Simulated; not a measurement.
# BaF2Li2B2, a composed functional: a self-consistent calculation at fixed positions

Program: an electronic-structure code (development build), plane waves with its own PAW datasets. The cell is a known structure type with other elements put in, then strained and with its atoms displaced. It was generated, and needn't be a real material.

## Input

Lengths are in Å, energies in eV and positions fractional. Keys for the starting density, mixing and convergence are left out.

```yaml
crystal:
  lattice:
    - [2.135697, 3.673191, 0.042947]
    - [-2.15699, 3.685484, 0.093177]
    - [-2.245173, 1.381669, 8.051465]
  atoms:
    - { symbol: Ba, position: [0.937049, 0.070869, 0.953012] }
    - { symbol: F, position: [0.810248, 0.351235, 0.602785] }
    - { symbol: F, position: [0.061472, 0.785171, 0.368708] }
    - { symbol: Li, position: [0.445756, 0.210894, 0.294857] }
    - { symbol: Li, position: [0.590054, 0.921625, 0.70358] }
    - { symbol: B, position: [0.769961, 0.446504, 0.316022] }
    - { symbol: B, position: [0.251644, 0.5197, 0.723349] }
kpoints:
  mp_grid: { grid: [5, 5, 3], shift: [0.0, 0.0, 0.0] }
magnetization:
  spin_polarized: false
scf:
  occupations: { method: fermi_dirac }
  lower_state_search: "off"
hamiltonian:
  pseudopotentials: { kind: paw }
  xc: { exchange: r2scan, correlation: pbe }
basis:
  ecutwfc: 500
```

## Result

- Free energy: -8299.8100 eV per cell, -1185.6871 eV per atom (its zero depends on the PAW datasets)
- Energy extrapolated to zero smearing: -8299.7335 eV per cell
- Valence electrons: 36
- k-points at the start of the run: 38
- Spin: not polarised

Electrons near each atom are the smooth valence density's integral over a sphere (radii in Å: Ba 1.40, F 0.96, Li 1.40, B 1.15). The spheres may overlap, only waves up to 11 Å⁻¹ are summed, and the values aren't ionic charges.

| Atom | Electrons |
|---|---|
| Ba 1 | 7.39 |
| F 2 | 6.64 |
| F 3 | 6.62 |
| Li 4 | 2.66 |
| Li 5 | 2.72 |
| B 6 | 1.98 |
| B 7 | 2.14 |

Long-wave Fourier components of the smooth valence density, as its integral over the cell times exp(-iG·r), in electrons:

| h k l | d, Å | Re | Im |
|---|---|---|---|
| 0 0 1 | 7.998 | -5.16 | 1.80 |
| 0 0 2 | 3.999 | -1.27 | 3.87 |
| 0 1 1 | 3.693 | 10.6 | -2.30 |
| 1 0 0 | 3.655 | 8.64 | 5.27 |
| 1 1 0 | 3.615 | 8.57 | 1.56 |
| 1 1 1 | 3.553 | 5.19 | -0.03 |
| 1 0 -1 | 3.536 | 3.44 | -0.15 |
| 0 1 0 | 3.510 | 0.95 | -2.17 |
| 0 1 2 | 3.215 | -5.02 | 3.19 |
| 1 0 1 | 3.146 | -5.28 | -3.44 |
| 1 1 -1 | 3.085 | -5.70 | 0.83 |
| 1 1 2 | 2.973 | -3.17 | -0.76 |
| 1 0 -2 | 2.932 | -0.66 | -1.92 |
| 0 1 -1 | 2.884 | 0.47 | -0.25 |

This state isn't known to be the ground state.
